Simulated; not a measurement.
# NaScO2, PBE: a self-consistent calculation at fixed positions

Program: an electronic-structure code (development build), plane waves with its own PAW datasets. The cell matches entry 1537430 of the Crystallography Open Database, at 0.973 times its volume per atom.

## Input

Lengths are in Å, energies in eV and positions fractional. Keys for the starting density, mixing and convergence are left out.

```yaml
crystal:
  lattice:
    - [3.137026, 0.0, 0.0]
    - [-1.568513, 2.716748, 0.0]
    - [0.0, -1.811162, 5.373697]
  atoms:
    - { symbol: Na, position: [0.5, 0.0, 0.5] }
    - { symbol: Sc, position: [0.0, 0.0, 0.0] }
    - { symbol: O, position: [0.262, 0.524, 0.786] }
    - { symbol: O, position: [0.738, 0.476, 0.214] }
kpoints:
  mp_grid: { grid: [7, 7, 4], shift: [0.0, 0.5, 0.5] }
magnetization:
  spin_polarized: false
scf:
  occupations: { method: cold, width: 0.2353 }
  lower_state_search: "off"
hamiltonian:
  pseudopotentials: { kind: paw }
  xc: pbe
basis:
  ecutwfc: 420
```

## Result

- Free energy: -4763.4700 eV per cell, -1190.8675 eV per atom (its zero depends on the PAW datasets)
- Energy extrapolated to zero smearing: -4763.4700 eV per cell
- Valence electrons: 32
- k-points at the start of the run: 56
- Spin: not polarised

Electrons near each atom are the smooth valence density's integral over a sphere (radii in Å: Na 1.40, Sc 1.40, O 0.95). The spheres may overlap, only waves up to 11 Å⁻¹ are summed, and the values aren't ionic charges.

| Atom | Electrons |
|---|---|
| Na 1 | 8.53 |
| Sc 2 | 10.03 |
| O 3 | 5.72 |
| O 4 | 5.72 |

Long-wave Fourier components of the smooth valence density, as its integral over the cell times exp(-iG·r), in electrons:

| h k l | d, Å | Re | Im |
|---|---|---|---|
| 0 0 1 | 5.374 | 3.42 | 0.00 |
| 0 0 2 | 2.687 | 4.53 | 0.00 |
| 0 1 -1 | 2.679 | -1.31 | 0.00 |
| 1 0 0 | 2.679 | -1.31 | 0.00 |
| 1 -1 0 | 2.679 | -1.31 | 0.00 |
| 0 1 0 | 2.575 | 3.69 | 0.00 |
| 1 0 -1 | 2.575 | 3.69 | 0.00 |
| 1 -1 1 | 2.575 | 3.69 | 0.00 |
| 0 1 -2 | 2.253 | 17.3 | 0.00 |
| 1 0 1 | 2.253 | 17.3 | 0.00 |
| 1 -1 -1 | 2.253 | 17.3 | 0.00 |
| 0 1 1 | 2.078 | -3.54 | 0.00 |
| 1 0 -2 | 2.078 | -3.54 | 0.00 |
| 1 -1 2 | 2.078 | -3.54 | 0.00 |

This state isn't known to be the ground state.
